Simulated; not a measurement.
# Rh3Sc, a composed functional: a self-consistent calculation at fixed positions

Program: an electronic-structure code (development build), plane waves with its own PAW datasets. The cell is a known structure type with other elements put in, then strained and with its atoms displaced. It was generated, and needn't be a real material.

## Input

Lengths are in Å, energies in eV and positions fractional. Keys for the starting density, mixing and convergence are left out.

```yaml
crystal:
  lattice:
    - [3.90873, -0.008613, -0.001574]
    - [-0.008613, 3.938472, -0.004525]
    - [-0.001574, -0.004525, 3.924957]
  atoms:
    - { symbol: Rh, position: [0.062365, 0.526188, 0.442025] }
    - { symbol: Rh, position: [0.517592, 0.044448, 0.442461] }
    - { symbol: Rh, position: [0.533156, 0.541772, 0.99101] }
    - { symbol: Sc, position: [0.046305, 0.011153, 0.928088] }
kpoints:
  mp_grid: { grid: [5, 5, 5], shift: [0.5, 0.5, 0.5] }
magnetization:
  spin_polarized: false
scf:
  occupations: { method: fermi_dirac }
  lower_state_search: "off"
hamiltonian:
  pseudopotentials: { kind: paw }
  xc:
    exchange: { pbe: { weight: 1.0, kappa: 1.07, mu: 0.2621 } }
    correlation: lda
basis:
  ecutwfc: 420
```

## Result

- Free energy: -21641.0267 eV per cell, -5410.2567 eV per atom (its zero depends on the PAW datasets)
- Energy extrapolated to zero smearing: -21640.9712 eV per cell
- Valence electrons: 62
- k-points at the start of the run: 63
- Spin: not polarised

Electrons near each atom are the smooth valence density's integral over a sphere (radii in Å: Rh 1.40, Sc 1.40). The spheres may overlap, only waves up to 11 Å⁻¹ are summed, and the values aren't ionic charges.

| Atom | Electrons |
|---|---|
| Rh 1 | 16.44 |
| Rh 2 | 16.43 |
| Rh 3 | 16.44 |
| Sc 4 | 9.89 |

Long-wave Fourier components of the smooth valence density, as the integral over the cell of the density times exp(-iG·r), in electrons:

| h k l | d, Å | Re | Im |
|---|---|---|---|
| 0 1 0 | 3.938 | -5.04 | 1.38 |
| 0 0 1 | 3.925 | -4.26 | -5.02 |
| 1 0 0 | 3.909 | -6.08 | -3.06 |
| 0 1 -1 | 2.783 | -3.79 | 1.14 |
| 1 -1 0 | 2.780 | -3.88 | -0.20 |
| 0 1 1 | 2.777 | -4.49 | 5.47 |
| 1 0 -1 | 2.771 | -3.69 | 0.93 |
| 1 0 1 | 2.768 | -4.36 | 5.24 |
| 1 1 0 | 2.768 | -3.31 | 2.46 |
| 1 -1 1 | 2.270 | 27.5 | 7.14 |
| 1 -1 -1 | 2.268 | 26.2 | -9.00 |
| 1 1 -1 | 2.264 | 20.9 | -19.3 |
| 1 1 1 | 2.260 | 27.8 | -4.52 |
| 0 2 0 | 1.969 | 21.4 | -9.43 |

This state isn't known to be the ground state.
